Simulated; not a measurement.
# As4Zr2, a composed functional: a self-consistent calculation at fixed positions

Program: an electronic-structure code (development build), plane waves with its own PAW datasets. The cell is a known structure type with other elements put in, then strained and with its atoms displaced. It was generated, and needn't be a real material.

## Input

Lengths are in Å, energies in eV and positions fractional. Keys for the starting density, mixing and convergence are left out.

```yaml
crystal:
  lattice:
    - [-0.023584, 3.840637, 3.874885]
    - [3.844977, -0.0654, 3.9167]
    - [3.857713, 3.895188, -0.078136]
  atoms:
    - { symbol: As, position: [0.62383, 0.622058, 0.625247] }
    - { symbol: As, position: [0.115575, 0.641037, 0.615215] }
    - { symbol: As, position: [0.63706, 0.601899, 0.126305] }
    - { symbol: As, position: [0.636014, 0.106387, 0.636085] }
    - { symbol: Zr, position: [0.02451, 0.984302, 0.003549] }
    - { symbol: Zr, position: [0.247545, 0.26178, 0.247146] }
kpoints:
  mp_grid: { grid: [3, 2, 2], shift: [0, 0, 0] }
magnetization:
  spin_polarized: false
scf:
  occupations: { method: fermi_dirac }
hamiltonian:
  pseudopotentials: { kind: paw }
  xc: { preset: r2scan0, exx: 0.24 }
basis:
  ecutwfc: 500
```

## Result

The hybrid ran on the mesh above. Its free energy and density were then corrected to a 4×4×4 mesh, by adding the change that an r2SCAN run showed between the two meshes.

- Free energy: -27843.0500 eV per cell, -4640.5083 eV per atom (its zero depends on the PAW datasets)
- Valence electrons: 84
- k-points at the start of the run: 8
- Spin: not polarised

Electrons near each atom are the smooth valence density's integral over a sphere (radii in Å: As 1.40, Zr 1.40). The spheres may overlap, only waves up to 11 Å⁻¹ are summed, and the values aren't ionic charges.

| Atom | Electrons |
|---|---|
| As 1 | 14.09 |
| As 2 | 14.08 |
| As 3 | 14.07 |
| As 4 | 14.07 |
| Zr 5 | 9.81 |
| Zr 6 | 9.80 |

Long-wave Fourier components of the smooth valence density, as its integral over the cell times exp(-iG·r), in electrons:

| h k l | d, Å | Re | Im |
|---|---|---|---|
| 0 0 1 | 4.557 | -8.73 | 8.72 |
| 0 1 0 | 4.538 | -9.10 | 10.2 |
| 1 0 0 | 4.475 | -7.20 | 9.34 |
| 1 1 1 | 4.438 | -8.34 | -9.93 |
| 1 1 0 | 3.933 | 1.04 | 0.01 |
| 1 0 1 | 3.899 | -2.07 | -1.67 |
| 0 1 1 | 3.863 | -2.37 | 0.89 |
| 0 1 -1 | 2.813 | 10.8 | -4.46 |
| 1 0 -1 | 2.769 | 10.5 | 0.05 |
| 1 -1 0 | 2.748 | 10.2 | -2.77 |
| 1 2 1 | 2.743 | 10.0 | -0.62 |
| 1 1 2 | 2.740 | 10.2 | -1.44 |
| 2 1 1 | 2.728 | 10.1 | -3.36 |
| 1 1 -1 | 2.392 | 16.2 | -15.9 |

This state isn't known to be the ground state.
